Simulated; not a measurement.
# Mn2O8Cl2Co2, r2SCAN: a self-consistent calculation at fixed positions

Program: an electronic-structure code (development build), plane waves with its own PAW datasets. The cell is a known structure type with other elements put in, at an estimated volume. It was generated, and needn't be a real material.

## Input

Lengths are in Å, energies in eV and positions fractional. Keys for the starting density, mixing and convergence are left out.

```yaml
crystal:
  lattice:
    - [6.64453457, 0.0, 0.0]
    - [0.0, 6.64453457, 0.0]
    - [0.0, 0.0, 5.05797302]
  atoms:
    - { symbol: Mn, position: [0.75, 0.25, 0.0] }
    - { symbol: Mn, position: [0.25, 0.75, 0.0] }
    - { symbol: O, position: [0.25, 0.9608, 0.2067] }
    - { symbol: O, position: [0.5392, 0.25, 0.2067] }
    - { symbol: O, position: [0.25, 0.5392, 0.2067] }
    - { symbol: O, position: [0.9608, 0.25, 0.2067] }
    - { symbol: O, position: [0.75, 0.0392, 0.7933] }
    - { symbol: O, position: [0.0392, 0.75, 0.7933] }
    - { symbol: O, position: [0.75, 0.4608, 0.7933] }
    - { symbol: O, position: [0.4608, 0.75, 0.7933] }
    - { symbol: Cl, position: [0.25, 0.25, 0.7091] }
    - { symbol: Cl, position: [0.75, 0.75, 0.2909] }
    - { symbol: Co, position: [0.25, 0.25, 0.2704] }
    - { symbol: Co, position: [0.75, 0.75, 0.7296] }
kpoints:
  mp_grid: { grid: [3, 3, 4], shift: [0.0, 0.0, 0.0] }
magnetization:
  spin_polarized: false
scf:
  occupations: { method: fermi_dirac }
  lower_state_search: "off"
hamiltonian:
  pseudopotentials: { kind: paw }
  xc: r2scan
basis:
  ecutwfc: 500
```

## Result

- Free energy: -24777.2564 eV per cell, -1769.8040 eV per atom (its zero depends on the PAW datasets)
- Energy extrapolated to zero smearing: -24777.0886 eV per cell
- Valence electrons: 126
- k-points at the start of the run: 9
- Spin: not polarised

Electrons near each atom are the smooth valence density's integral over a sphere (radii in Å: Mn 1.40, O 0.95, Cl 1.28, Co 1.39). The spheres may overlap, only waves up to 11 Å⁻¹ are summed, and the values aren't ionic charges.

| Atom | Electrons |
|---|---|
| Mn 1 | 16.31 |
| Mn 2 | 16.31 |
| O 3 | 5.56 |
| O 4 | 5.56 |
| O 5 | 5.56 |
| O 6 | 5.56 |
| O 7 | 5.56 |
| O 8 | 5.56 |
| O 9 | 5.56 |
| O 10 | 5.56 |
| Cl 11 | 6.18 |
| Cl 12 | 6.18 |
| Co 13 | 16.90 |
| Co 14 | 16.90 |

Long-wave Fourier components of the smooth valence density, as its integral over the cell times exp(-iG·r), in electrons:

| h k l | d, Å | Re | Im |
|---|---|---|---|
| 0 0 1 | 5.058 | 30.1 | 0.00 |
| 1 1 0 | 4.698 | -4.53 | 0.00 |
| 1 -1 0 | 4.698 | 4.53 | 0.00 |
| 0 1 1 | 4.025 | -33.0 | 0.00 |
| 0 1 -1 | 4.025 | 33.0 | 0.00 |
| 1 0 1 | 4.025 | -33.0 | 0.00 |
| 1 0 -1 | 4.025 | 33.0 | 0.00 |
| 1 1 1 | 3.442 | 29.7 | 0.00 |
| 1 1 -1 | 3.442 | 29.7 | 0.00 |
| 1 -1 1 | 3.442 | -29.7 | 0.00 |
| 1 -1 -1 | 3.442 | -29.7 | 0.00 |
| 0 2 0 | 3.322 | -57.3 | 0.00 |
| 2 0 0 | 3.322 | -57.3 | 0.00 |
| 0 2 1 | 2.777 | -15.1 | 0.00 |

This state isn't known to be the ground state.
